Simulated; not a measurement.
# Si2LaH2, a composed functional: a self-consistent calculation at fixed positions

Program: an electronic-structure code (development build), plane waves with its own PAW datasets. The cell is a known structure type with other elements put in, then strained and with its atoms displaced. It was generated, and needn't be a real material.

## Input

Lengths are in Å, energies in eV and positions fractional. Keys for the starting density, mixing and convergence are left out.

```yaml
crystal:
  lattice:
    - [-0.014939, 4.002424, 0.034652]
    - [3.901124, -0.014939, 0.049927]
    - [1.880621, 1.950384, -4.859071]
  atoms:
    - { symbol: Si, position: [0.37599, 0.359781, 0.264958] }
    - { symbol: Si, position: [0.620121, 0.651105, 0.749136] }
    - { symbol: La, position: [0.015849, 0.008616, 0.009643] }
    - { symbol: H, position: [0.746184, 0.236492, 0.521626] }
    - { symbol: H, position: [0.261367, 0.75394, 0.492243] }
kpoints:
  mp_grid: { grid: [5, 5, 4], shift: [0.5, 0.5, 0.5] }
magnetization:
  spin_polarized: false
scf:
  occupations: { method: gaussian, width: 0.1041 }
  lower_state_search: "off"
hamiltonian:
  pseudopotentials: { kind: paw }
  xc:
    exchange: { pbe: { weight: 1.0, kappa: 0.527, mu: 0.2665 } }
    correlation: { pbe: { weight: 1.0, beta: 0.0409 } }
basis:
  ecutwfc: 420
```

## Result

- Free energy: -7612.3327 eV per cell, -1522.4665 eV per atom (its zero depends on the PAW datasets)
- Energy extrapolated to zero smearing: -7612.3278 eV per cell
- Valence electrons: 21
- k-points at the start of the run: 50
- Spin: not polarised

Electrons near each atom are the smooth valence density's integral over a sphere (radii in Å: Si 1.40, La 1.40, H 0.66). The spheres may overlap, only waves up to 11 Å⁻¹ are summed, and the values aren't ionic charges.

| Atom | Electrons |
|---|---|
| Si 1 | 3.21 |
| Si 2 | 3.20 |
| La 3 | 8.32 |
| H 4 | 0.52 |
| H 5 | 0.52 |

Long-wave Fourier components of the smooth valence density, as its integral over the cell times exp(-iG·r), in electrons:

| h k l | d, Å | Re | Im |
|---|---|---|---|
| 0 0 1 | 4.900 | 5.39 | -0.36 |
| 1 0 0 | 3.728 | 2.81 | -0.59 |
| 1 0 1 | 3.682 | 2.95 | -0.80 |
| 0 1 0 | 3.656 | 3.28 | -0.22 |
| 0 1 1 | 3.592 | 2.67 | -0.41 |
| 1 -1 0 | 2.804 | 3.90 | 0.00 |
| 1 1 1 | 2.782 | 3.73 | -0.78 |
| 1 0 -1 | 2.553 | 3.92 | -0.07 |
| 0 1 -1 | 2.536 | 3.71 | 0.02 |
| 1 0 2 | 2.509 | 3.75 | -0.70 |
| 0 1 2 | 2.473 | 3.17 | -0.54 |
| 1 1 0 | 2.452 | 3.64 | -0.39 |
| 0 0 2 | 2.450 | 2.73 | -0.33 |
| 1 -1 1 | 2.440 | 3.53 | -0.38 |

This state isn't known to be the ground state.
